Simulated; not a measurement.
# N2La2, r2SCAN with spin-orbit coupling: a self-consistent calculation at fixed positions

Program: an electronic-structure code (development build), plane waves with its own PAW datasets. The cell is strained, with displaced atoms. It was generated, and needn't be a real material.

## Input

Lengths are in Å, energies in eV and positions fractional. Keys for the starting density, mixing and convergence are left out.

```yaml
crystal:
  lattice:
    - [-2.621032, 5.371215, 2.650449]
    - [2.602957, 0.01294, 2.606495]
    - [2.622022, 2.689166, -0.006126]
  atoms:
    - { symbol: "N", position: [0.251431, 0.774352, 0.490399] }
    - { symbol: "N", position: [0.744693, 0.246837, 0.471085] }
    - { symbol: La, position: [0.000467, 0.006312, 0.989851] }
    - { symbol: La, position: [0.499644, 0.47216, 0.028619] }
kpoints:
  mp_grid: { grid: [3, 6, 6], shift: [0.0, 0.5, 0.0] }
magnetization:
  noncollinear: true
  spin_orbit: true
scf:
  occupations: { method: gaussian, width: 0.0979 }
hamiltonian:
  pseudopotentials: { kind: paw_fr }
  xc: r2scan
basis:
  ecutwfc: 500
```

## Result

- Free energy: -13276.9508 eV per cell, -3319.2377 eV per atom (its zero depends on the PAW datasets)
- Energy extrapolated to zero smearing: -13276.9508 eV per cell
- Valence electrons: 32
- k-points at the start of the run: 54
- Spin: spinor wavefunctions, with every site's spin moment under 0.01 μB

Electrons near each atom are the smooth valence density's integral over a sphere (radii in Å: N 1.02, La 1.40). The spheres may overlap, only waves up to 11 Å⁻¹ are summed, and the values aren't ionic charges.

| Atom | Electrons |
|---|---|
| N 1 | 4.79 |
| N 2 | 4.78 |
| La 3 | 8.25 |
| La 4 | 8.28 |

Long-wave Fourier components of the smooth valence density, as its integral over the cell times exp(-iG·r), in electrons:

| h k l | d, Å | Re | Im |
|---|---|---|---|
| 1 0 0 | 6.123 | -0.21 | -0.04 |
| 1 0 1 | 3.224 | 0.68 | 1.16 |
| 0 1 1 | 3.159 | -1.13 | 0.07 |
| 0 1 0 | 3.151 | 0.71 | -0.98 |
| 2 0 0 | 3.062 | 1.12 | -0.19 |
| 0 0 1 | 3.057 | 1.09 | -1.38 |
| 1 1 1 | 3.047 | 1.19 | -0.41 |
| 1 -1 0 | 3.027 | 1.01 | -1.14 |
| 2 0 1 | 2.684 | 12.9 | 0.58 |
| 1 1 0 | 2.620 | 12.4 | 0.06 |
| 1 -1 -1 | 2.617 | 12.4 | -0.33 |
| 2 1 1 | 2.436 | 1.05 | 0.14 |
| 2 -1 0 | 2.419 | -0.21 | 0.52 |
| 1 0 -1 | 2.418 | -0.19 | -0.62 |

This state isn't known to be the ground state.
